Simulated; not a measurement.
# Pr2Cl6, PBE: a self-consistent calculation at fixed positions

Program: an electronic-structure code (development build), plane waves with its own PAW datasets. The cell is a slab in vacuum. It was generated, and needn't be a real material.

## Input

Lengths are in Å, energies in eV and positions fractional. Keys for the starting density, mixing and convergence are left out.

```yaml
crystal:
  lattice:
    - [7.564215, 0.0, 0.0]
    - [0.006673, 4.248059, 0.0]
    - [0.0, 0.0, 21.97950077]
  atoms:
    - { symbol: Pr, position: [0.622306, 0.167144, 0.50708745], spin: 2.0 }
    - { symbol: Pr, position: [0.145518, 0.702369, 0.60667332], spin: 2.0 }
    - { symbol: Cl, position: [0.184122, 0.192419, 0.53169761] }
    - { symbol: Cl, position: [0.431507, 0.744007, 0.43334584] }
    - { symbol: Cl, position: [0.859873, 0.19192, 0.61327602] }
    - { symbol: Cl, position: [0.502718, 0.723946, 0.60596134] }
    - { symbol: Cl, position: [0.746311, 0.249125, 0.38672398] }
    - { symbol: Cl, position: [0.854425, 0.681736, 0.51484043] }
kpoints:
  mp_grid: { grid: [3, 4, 1], shift: [0.0, 0.5, 0.0] }
magnetization:
  spin_polarized: true
scf:
  occupations: { method: fermi_dirac }
hamiltonian:
  pseudopotentials: { kind: paw }
  xc: pbe
efield:
  axis: 3
  dipole_correction: true
  amplitude: 0.273
basis:
  ecutwfc: 420
```

## Result

- Free energy: -20361.0464 eV per cell, -2545.1308 eV per atom (its zero depends on the PAW datasets)
- Energy extrapolated to zero smearing: -20360.8517 eV per cell
- Valence electrons: 68
- k-points at the start of the run: 6
- Spin: collinear
- Total spin moment of the cell: about 4.0 μB

Electrons near each atom are the smooth valence density's integral over a sphere (radii in Å: Pr 1.40, Cl 1.28). The spheres may overlap, only waves up to 11 Å⁻¹ are summed, and the values aren't ionic charges. The spin moments are the program's own, from other spheres that don't overlap.

| Atom | Electrons | Spin moment, μB |
|---|---|---|
| Pr 1 | 10.28 | 1.96 |
| Pr 2 | 10.42 | 2.24 |
| Cl 3 | 6.26 | -0.02 |
| Cl 4 | 6.13 | -0.08 |
| Cl 5 | 6.24 | -0.01 |
| Cl 6 | 6.24 | -0.01 |
| Cl 7 | 6.07 | -0.22 |
| Cl 8 | 6.28 | -0.02 |

Long-wave Fourier components of the smooth valence density, as its integral over the cell times exp(-iG·r), in electrons:

| h k l | d, Å | Re | Im |
|---|---|---|---|
| 0 0 1 | 21.980 | -58.6 | 11.7 |
| 0 0 2 | 10.990 | 35.3 | -17.8 |
| 1 0 0 | 7.564 | -3.06 | 7.09 |
| 0 0 3 | 7.327 | -9.85 | 16.3 |
| 1 0 1 | 7.152 | 8.76 | -0.65 |
| 1 0 -1 | 7.152 | -1.71 | -11.9 |
| 1 0 2 | 6.231 | -12.2 | -4.59 |
| 1 0 -2 | 6.231 | 3.27 | 13.7 |
| 0 0 4 | 5.495 | -6.79 | -9.18 |
| 1 0 3 | 5.263 | 11.4 | 6.17 |
| 1 0 -3 | 5.263 | -1.45 | -12.8 |
| 1 0 4 | 4.446 | -6.46 | -3.62 |
| 1 0 -4 | 4.446 | -1.98 | 10.9 |
| 0 0 5 | 4.396 | 10.0 | 1.22 |

This state isn't known to be the ground state. An open f shell has many self-consistent states, and a run often ends in a higher one.
